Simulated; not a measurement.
# Ce2Cu10, PBE +U: a self-consistent calculation at fixed positions

Program: an electronic-structure code (development build), plane waves with its own PAW datasets. The cell matches entry 1524545 of the Crystallography Open Database, at 1.031 times its volume per atom.

## Input

Lengths are in Å, energies in eV and positions fractional. Keys for the starting density, mixing and convergence are left out.

```yaml
crystal:
  lattice:
    - [5.18357915, 0.0, 0.0]
    - [-5.18357915, 8.97822984, 0.0]
    - [0.0, 0.0, 4.16626007]
  atoms:
    - { symbol: Ce, position: [0.0, 0.0, 0.0] }
    - { symbol: Ce, position: [0.0, 0.5, 0.0] }
    - { symbol: Cu, position: [0.3333, 0.33335, 0.0] }
    - { symbol: Cu, position: [0.3333, 0.83335, 0.0] }
    - { symbol: Cu, position: [0.6666, 0.16665, 0.0] }
    - { symbol: Cu, position: [0.6666, 0.66665, 0.0] }
    - { symbol: Cu, position: [0.5, 0.0, 0.5] }
    - { symbol: Cu, position: [0.5, 0.5, 0.5] }
    - { symbol: Cu, position: [0.5, 0.25, 0.5] }
    - { symbol: Cu, position: [0.5, 0.75, 0.5] }
    - { symbol: Cu, position: [0.0, 0.25, 0.5] }
    - { symbol: Cu, position: [0.0, 0.75, 0.5] }
kpoints:
  mp_grid: { grid: [4, 2, 4], shift: [0.0, 0.0, 0.5] }
magnetization:
  spin_polarized: true
scf:
  occupations: { method: fermi_dirac }
hamiltonian:
  pseudopotentials: { kind: paw }
  xc: pbe
  hubbard:
    projectors: all-electron-ortho-atomic
    sites:
      - { species: Ce, l: f, u_eff: 2.59 }
      - { species: Cu, l: d, u_eff: 6.58 }
basis:
  ecutwfc: 420
```

## Result

- Free energy: -79397.1959 eV per cell, -6616.4330 eV per atom (its zero depends on the PAW datasets)
- Energy extrapolated to zero smearing: -79397.0438 eV per cell
- Valence electrons: 214
- k-points at the start of the run: 16 (the crystal's symmetry wasn't imposed)
- Spin: collinear

Electrons near each atom are the smooth valence density's integral over a sphere (radii in Å: Ce 1.40, Cu 1.40). The spheres may overlap, only waves up to 11 Å⁻¹ are summed, and the values aren't ionic charges. The spin moments are the program's own, from other spheres that don't overlap.

| Atom | Electrons | Spin moment, μB |
|---|---|---|
| Ce 1 | 9.23 | 1.02 |
| Ce 2 | 9.23 | 1.02 |
| Cu 3 | 18.69 | 0.01 |
| Cu 4 | 18.69 | 0.01 |
| Cu 5 | 18.69 | 0.01 |
| Cu 6 | 18.69 | 0.01 |
| Cu 7 | 18.67 | 0.01 |
| Cu 8 | 18.67 | 0.01 |
| Cu 9 | 18.66 | 0.01 |
| Cu 10 | 18.66 | 0.01 |
| Cu 11 | 18.66 | 0.01 |
| Cu 12 | 18.66 | 0.01 |

Long-wave Fourier components of the smooth valence density, as its integral over the cell times exp(-iG·r), in electrons:

| h k l | d, Å | Re | Im |
|---|---|---|---|
| 0 2 0 | 4.489 | -52.1 | 0.00 |
| 1 0 0 | 4.489 | -52.1 | -0.01 |
| 1 -2 0 | 4.489 | -52.1 | -0.01 |
| 0 0 1 | 4.166 | -18.8 | 0.00 |
| 0 2 1 | 3.054 | 9.41 | 0.00 |
| 0 2 -1 | 3.054 | 9.41 | 0.00 |
| 1 0 1 | 3.054 | 9.38 | -0.01 |
| 1 0 -1 | 3.054 | 9.38 | -0.01 |
| 1 -2 1 | 3.054 | 9.38 | -0.01 |
| 1 -2 -1 | 3.054 | 9.38 | -0.01 |
| 1 2 0 | 2.592 | 33.9 | 0.02 |
| 1 -4 0 | 2.592 | 33.9 | 0.02 |
| 2 -2 0 | 2.592 | 34.0 | 0.03 |
| 0 4 0 | 2.245 | 54.4 | 0.00 |

This state isn't known to be the ground state. An open f shell has many self-consistent states, and a run often ends in a higher one.
